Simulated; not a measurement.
# H2S, a composed functional: a self-consistent calculation at fixed positions

Program: an electronic-structure code (development build), plane waves with its own PAW datasets. The cell is strained, with displaced atoms. It was generated, and needn't be a real material.

## Input

Lengths are in Å, energies in eV and positions fractional. Keys for the starting density, mixing and convergence are left out.

```yaml
crystal:
  lattice:
    - [0.066667, 2.821224, 2.81468]
    - [2.784576, 0.063534, 2.817814]
    - [2.805124, 2.844905, 0.042986]
  atoms:
    - { symbol: H, position: [0.221139, 0.187725, 0.298065] }
    - { symbol: H, position: [0.704094, 0.772848, 0.798914] }
    - { symbol: S, position: [0.992511, 0.019162, 0.005811] }
kpoints:
  mp_grid: { grid: [6, 6, 6], shift: [0.5, 0.0, 0.0] }
magnetization:
  spin_polarized: false
scf:
  occupations: { method: gaussian, width: 0.0285 }
  lower_state_search: "off"
hamiltonian:
  pseudopotentials: { kind: paw }
  xc:
    exchange: { pbe: { weight: 1.0, kappa: 0.875, mu: 0.2244 } }
    correlation: lda
basis:
  ecutwfc: 420
```

## Result

- Free energy: -949.4094 eV per cell, -316.4698 eV per atom (its zero depends on the PAW datasets)
- Energy extrapolated to zero smearing: -949.4093 eV per cell
- Valence electrons: 8
- k-points at the start of the run: 108
- Spin: not polarised

Electrons near each atom are the smooth valence density's integral over a sphere (radii in Å: H 0.66, S 1.32). The spheres may overlap, only waves up to 11 Å⁻¹ are summed, and the values aren't ionic charges.

| Atom | Electrons |
|---|---|
| H 1 | 0.43 |
| H 2 | 0.42 |
| S 3 | 4.87 |

Long-wave Fourier components of the smooth valence density, as the integral over the cell of the density times exp(-iG·r), in electrons:

| h k l | d, Å | Re | Im |
|---|---|---|---|
| 1 1 1 | 3.283 | 2.65 | -0.34 |
| 0 0 1 | 3.217 | 2.83 | -0.10 |
| 0 1 0 | 3.185 | 3.05 | -0.30 |
| 1 0 0 | 3.180 | 2.73 | 0.10 |
| 1 0 1 | 2.800 | 1.20 | 0.10 |
| 1 1 0 | 2.794 | 1.26 | -0.59 |
| 0 1 1 | 2.760 | 1.17 | -0.15 |
| 1 1 2 | 1.997 | 1.36 | -0.28 |
| 2 1 1 | 1.992 | 1.37 | 0.17 |
| 1 2 1 | 1.980 | 1.25 | -0.03 |
| 0 1 -1 | 1.964 | 1.23 | 0.23 |
| 1 0 -1 | 1.948 | 1.19 | 0.42 |
| 1 -1 0 | 1.936 | 1.22 | 0.18 |
| 2 1 2 | 1.710 | 0.37 | 0.00 |

This state isn't known to be the ground state.
